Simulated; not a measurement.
# TiCs2Cl6F, PBE: a self-consistent calculation at fixed positions

Program: an electronic-structure code (development build), plane waves with its own PAW datasets. The cell is a crystal's, with a point defect. It was generated, and needn't be a real material.

## Input

Lengths are in Å, energies in eV and positions fractional. Keys for the starting density, mixing and convergence are left out.

```yaml
crystal:
  lattice:
    - [0.224493, 5.285174, 5.367125]
    - [5.53749, 0.123103, 5.468516]
    - [5.551107, 5.400182, 0.109485]
  atoms:
    - { symbol: Ti, position: [0.029071, 0.993372, 0.98142] }
    - { symbol: Cs, position: [0.248746, 0.260148, 0.226381] }
    - { symbol: Cs, position: [0.764153, 0.717654, 0.781052] }
    - { symbol: Cl, position: [0.776097, 0.203799, 0.244194] }
    - { symbol: Cl, position: [0.248463, 0.740721, 0.244254] }
    - { symbol: Cl, position: [0.207076, 0.779891, 0.754626] }
    - { symbol: Cl, position: [0.766782, 0.235177, 0.772811] }
    - { symbol: Cl, position: [0.262582, 0.235263, 0.748778] }
    - { symbol: Cl, position: [0.760803, 0.801413, 0.20044] }
    - { symbol: F, position: [0.538339, 0.513098, 0.533446] }
kpoints:
  mp_grid: { grid: [3, 3, 3], shift: [0.0, 0.0, 0.5] }
magnetization:
  spin_polarized: false
scf:
  occupations: { method: fermi_dirac }
  lower_state_search: "off"
hamiltonian:
  pseudopotentials: { kind: paw }
  xc: pbe
basis:
  ecutwfc: 420
```

## Result

- Free energy: -21138.9884 eV per cell, -2113.8988 eV per atom (its zero depends on the PAW datasets)
- Energy extrapolated to zero smearing: -21138.8739 eV per cell
- Valence electrons: 79
- k-points at the start of the run: 14
- Spin: not polarised

Electrons near each atom are the smooth valence density's integral over a sphere (radii in Å: Ti 1.40, Cs 1.40, Cl 1.28, F 0.96). The spheres may overlap, only waves up to 11 Å⁻¹ are summed, and the values aren't ionic charges.

| Atom | Electrons |
|---|---|
| Ti 1 | 10.54 |
| Cs 2 | 6.68 |
| Cs 3 | 6.68 |
| Cl 4 | 6.14 |
| Cl 5 | 6.12 |
| Cl 6 | 6.15 |
| Cl 7 | 6.11 |
| Cl 8 | 6.13 |
| Cl 9 | 6.13 |
| F 10 | 6.46 |

Long-wave Fourier components of the smooth valence density, as its integral over the cell times exp(-iG·r), in electrons:

| h k l | d, Å | Re | Im |
|---|---|---|---|
| 1 1 1 | 6.360 | 6.13 | 3.09 |
| 0 0 1 | 6.193 | 9.07 | 2.68 |
| 0 1 0 | 6.168 | 7.23 | 0.69 |
| 1 0 0 | 6.018 | 7.23 | -0.12 |
| 0 1 1 | 5.425 | 15.5 | -0.77 |
| 1 1 0 | 5.360 | 15.5 | -0.20 |
| 1 0 1 | 5.277 | 15.0 | -0.01 |
| 1 2 1 | 3.889 | 13.8 | -2.32 |
| 1 1 2 | 3.869 | 12.4 | -2.58 |
| 2 1 1 | 3.761 | 11.9 | -3.17 |
| 0 1 -1 | 3.760 | 14.2 | 2.46 |
| 1 0 -1 | 3.741 | 13.9 | -1.08 |
| 1 -1 0 | 3.701 | 14.0 | -2.22 |
| 1 2 2 | 3.337 | 4.44 | 4.82 |

This state isn't known to be the ground state.
